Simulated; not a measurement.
# Rb2Na2S2, r2SCAN: a self-consistent calculation at fixed positions

Program: an electronic-structure code (development build), plane waves with its own PAW datasets. The cell is a slab in vacuum. It was generated, and needn't be a real material.

## Input

Lengths are in Å, energies in eV and positions fractional. Keys for the starting density, mixing and convergence are left out.

```yaml
crystal:
  lattice:
    - [4.779904, 0.0, 0.0]
    - [-0.048463, -4.545212, 0.0]
    - [0.0, 0.0, 23.24325266]
  atoms:
    - { symbol: Rb, position: [0.501229, 0.001787, 0.46342686] }
    - { symbol: Rb, position: [0.995472, 0.504662, 0.36569753] }
    - { symbol: Na, position: [0.002692, 0.982144, 0.57325064] }
    - { symbol: Na, position: [0.48979, 0.45596, 0.57054105] }
    - { symbol: S, position: [0.509595, 0.967484, 0.63430247] }
    - { symbol: S, position: [0.990115, 0.47753, 0.50410713] }
kpoints:
  mp_grid: { grid: [4, 4, 1], shift: [0.0, 0.5, 0.0] }
magnetization:
  spin_polarized: false
scf:
  occupations: { method: fermi_dirac }
  lower_state_search: "off"
hamiltonian:
  pseudopotentials: { kind: paw }
  xc: r2scan
efield:
  axis: 3
  dipole_correction: true
basis:
  ecutwfc: 500
```

## Result

- Free energy: -11348.6862 eV per cell, -1891.4477 eV per atom (its zero depends on the PAW datasets)
- Energy extrapolated to zero smearing: -11348.5911 eV per cell
- Valence electrons: 48
- k-points at the start of the run: 8
- Spin: not polarised

Electrons near each atom are the smooth valence density's integral over a sphere (radii in Å: Rb 1.40, Na 1.40, S 1.32). The spheres may overlap, only waves up to 11 Å⁻¹ are summed, and the values aren't ionic charges.

| Atom | Electrons |
|---|---|
| Rb 1 | 7.48 |
| Rb 2 | 7.46 |
| Na 3 | 8.33 |
| Na 4 | 8.35 |
| S 5 | 5.09 |
| S 6 | 5.31 |

Long-wave Fourier components of the smooth valence density, as its integral over the cell times exp(-iG·r), in electrons:

| h k l | d, Å | Re | Im |
|---|---|---|---|
| 0 0 1 | 23.243 | -40.4 | 3.89 |
| 0 0 2 | 11.622 | 22.4 | -7.74 |
| 0 0 3 | 7.748 | -4.36 | 10.6 |
| 0 0 4 | 5.811 | -5.88 | -11.0 |
| 1 0 0 | 4.780 | 0.09 | 0.17 |
| 1 0 1 | 4.682 | 0.56 | -6.32 |
| 1 0 -1 | 4.682 | 0.17 | 6.17 |
| 0 0 5 | 4.649 | 7.58 | 8.27 |
| 0 1 0 | 4.545 | 0.14 | -0.86 |
| 0 1 1 | 4.461 | -0.51 | 7.42 |
| 0 1 -1 | 4.461 | -0.47 | -5.23 |
| 1 0 2 | 4.420 | -1.74 | 7.02 |
| 1 0 -2 | 4.420 | -0.96 | -7.24 |
| 0 1 2 | 4.233 | 0.94 | -8.88 |

This state isn't known to be the ground state.
